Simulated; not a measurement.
# Ru9Tm3B6, PBE: a self-consistent calculation at fixed positions

Program: an electronic-structure code (development build), plane waves with its own PAW datasets. The cell is a slab in vacuum. It was generated, and needn't be a real material.

## Input

Lengths are in Å, energies in eV and positions fractional. Keys for the starting density, mixing and convergence are left out.

```yaml
crystal:
  lattice:
    - [2.98676, 0.0, 0.0]
    - [0.006899, 5.465409, 0.0]
    - [0.0, 0.0, 22.379522]
  atoms:
    - { symbol: Ru, position: [0.513725, 0.704731, 0.076209] }
    - { symbol: Ru, position: [0.509825, 0.156372, 0.271704] }
    - { symbol: Ru, position: [0.483035, 0.664971, 0.48986] }
    - { symbol: Ru, position: [0.464163, 0.170988, 0.074031] }
    - { symbol: Ru, position: [0.475027, 0.650526, 0.276457] }
    - { symbol: Ru, position: [0.375529, 0.127188, 0.480195] }
    - { symbol: Ru, position: [0.554544, 0.882545, 0.176927] }
    - { symbol: Ru, position: [0.424739, 0.416866, 0.380427] }
    - { symbol: Ru, position: [0.438078, 0.906968, 0.583883] }
    - { symbol: Tm, position: [0.958458, 0.432785, 0.166955] }
    - { symbol: Tm, position: [0.044485, 0.875378, 0.37735] }
    - { symbol: Tm, position: [0.925185, 0.408515, 0.587335] }
    - { symbol: B, position: [0.921793, 0.439206, 0.025529] }
    - { symbol: B, position: [0.958708, 0.880821, 0.246885] }
    - { symbol: B, position: [0.072906, 0.467284, 0.455905] }
    - { symbol: B, position: [0.114623, 0.921889, 0.101285] }
    - { symbol: B, position: [0.924935, 0.43614, 0.321336] }
    - { symbol: B, position: [0.97053, 0.936515, 0.510607] }
kpoints:
  mp_grid: { grid: [6, 4, 1], shift: [0.0, 0.5, 0.0] }
magnetization:
  spin_polarized: false
scf:
  occupations: { method: fermi_dirac }
  lower_state_search: "off"
hamiltonian:
  pseudopotentials: { kind: paw }
  xc: pbe
basis:
  ecutwfc: 420
```

## Result

- Free energy: -92572.7013 eV per cell, -5142.9279 eV per atom (its zero depends on the PAW datasets)
- Energy extrapolated to zero smearing: -92572.0015 eV per cell
- Valence electrons: 231
- k-points at the start of the run: 12
- Spin: not polarised

Electrons near each atom are the smooth valence density's integral over a sphere (radii in Å: Ru 1.40, Tm 1.40, B 1.15). The spheres may overlap, only waves up to 11 Å⁻¹ are summed, and the values aren't ionic charges.

| Atom | Electrons |
|---|---|
| Ru 1 | 15.78 |
| Ru 2 | 15.41 |
| Ru 3 | 15.99 |
| Ru 4 | 15.52 |
| Ru 5 | 15.83 |
| Ru 6 | 15.90 |
| Ru 7 | 15.74 |
| Ru 8 | 15.80 |
| Ru 9 | 15.26 |
| Tm 10 | 21.11 |
| Tm 11 | 21.09 |
| Tm 12 | 20.99 |
| B 13 | 2.40 |
| B 14 | 3.52 |
| B 15 | 3.62 |
| B 16 | 4.06 |
| B 17 | 3.43 |
| B 18 | 3.92 |

Long-wave Fourier components of the smooth valence density, as its integral over the cell times exp(-iG·r), in electrons:

| h k l | d, Å | Re | Im |
|---|---|---|---|
| 0 0 1 | 22.380 | -52.5 | -98.0 |
| 0 0 2 | 11.190 | 21.9 | -37.3 |
| 0 0 3 | 7.460 | -21.6 | -0.85 |
| 0 0 4 | 5.595 | -21.6 | -29.4 |
| 0 1 0 | 5.465 | -6.95 | 9.14 |
| 0 1 1 | 5.309 | 8.11 | -3.21 |
| 0 1 -1 | 5.309 | -9.99 | -4.43 |
| 0 1 2 | 4.911 | -3.73 | 8.86 |
| 0 1 -2 | 4.911 | 10.2 | -10.3 |
| 0 0 5 | 4.476 | 10.2 | 7.18 |
| 0 1 3 | 4.409 | 8.53 | -7.62 |
| 0 1 -3 | 4.409 | -3.47 | 6.96 |
| 0 1 4 | 3.910 | 7.24 | -3.42 |
| 0 1 -4 | 3.910 | 8.85 | 0.32 |

This state isn't known to be the ground state.
